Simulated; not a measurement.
# Yb2S4Rb2, PBE: a self-consistent calculation at fixed positions

Program: an electronic-structure code (development build), plane waves with its own PAW datasets. The cell matches entry 4030789 of the Crystallography Open Database, at 0.992 times its volume per atom.

## Input

Lengths are in Å, energies in eV and positions fractional. Keys for the starting density, mixing and convergence are left out.

```yaml
crystal:
  lattice:
    - [0.0, 2.29769153, 15.10188219]
    - [-1.98986348, -1.14884576, 15.10188219]
    - [1.98986348, -1.14884576, 15.10188219]
  atoms:
    - { symbol: Yb, position: [0.25, 0.25, 0.25], spin: 1.0 }
    - { symbol: Yb, position: [0.75, 0.75, 0.75], spin: -1.0 }
    - { symbol: S, position: [0.1154, 0.1154, 0.1154], spin: 0.0 }
    - { symbol: S, position: [0.6154, 0.6154, 0.6154], spin: 0.0 }
    - { symbol: S, position: [0.3846, 0.3846, 0.3846], spin: 0.0 }
    - { symbol: S, position: [0.8846, 0.8846, 0.8846], spin: 0.0 }
    - { symbol: Rb, position: [0.0, 0.0, 0.0], spin: 0.0 }
    - { symbol: Rb, position: [0.5, 0.5, 0.5], spin: 0.0 }
kpoints:
  mp_grid: { grid: [5, 5, 5], shift: [0.0, 0.0, 0.0] }
magnetization:
  spin_polarized: true
scf:
  occupations: { method: fermi_dirac }
hamiltonian:
  pseudopotentials: { kind: paw }
  xc: pbe
basis:
  ecutwfc: 420
```

## Result

- Free energy: -37745.6331 eV per cell, -4718.2041 eV per atom (its zero depends on the PAW datasets)
- Energy extrapolated to zero smearing: -37745.4553 eV per cell
- Valence electrons: 90
- k-points at the start of the run: 19
- Spin: collinear
- Total spin moment of the cell: about 0.0 μB

Electrons near each atom are the smooth valence density's integral over a sphere (radii in Å: Yb 1.40, S 1.32, Rb 1.40). The spheres may overlap, only waves up to 11 Å⁻¹ are summed, and the values aren't ionic charges. The spin moments are the program's own, from other spheres that don't overlap.

| Atom | Electrons | Spin moment, μB |
|---|---|---|
| Yb 1 | 22.00 | 0.50 |
| Yb 2 | 22.00 | -0.50 |
| S 3 | 5.38 | -0.06 |
| S 4 | 5.38 | 0.06 |
| S 5 | 5.38 | -0.06 |
| S 6 | 5.38 | 0.06 |
| Rb 7 | 7.49 | 0.00 |
| Rb 8 | 7.49 | 0.00 |

Long-wave Fourier components of the smooth valence density, as the integral over the cell of the density times exp(-iG·r), in electrons:

| h k l | d, Å | Re | Im |
|---|---|---|---|
| 2 2 2 | 7.551 | -36.6 | 0.00 |
| 4 4 4 | 3.776 | 36.2 | 0.00 |
| 0 1 1 | 3.407 | -23.7 | 0.00 |
| 1 0 1 | 3.407 | -23.7 | 0.00 |
| 1 1 0 | 3.407 | -23.7 | 0.00 |
| 2 1 1 | 3.297 | 31.7 | 0.00 |
| 1 1 2 | 3.297 | 31.7 | 0.00 |
| 1 2 1 | 3.297 | 31.7 | 0.00 |
| 2 3 3 | 2.944 | 49.7 | 0.00 |
| 3 3 2 | 2.944 | 49.7 | 0.00 |
| 3 2 3 | 2.944 | 49.7 | 0.00 |
| 3 3 4 | 2.743 | -18.5 | 0.00 |
| 3 4 3 | 2.743 | -18.5 | 0.00 |
| 4 3 3 | 2.743 | -18.5 | 0.00 |

This state isn't known to be the ground state.
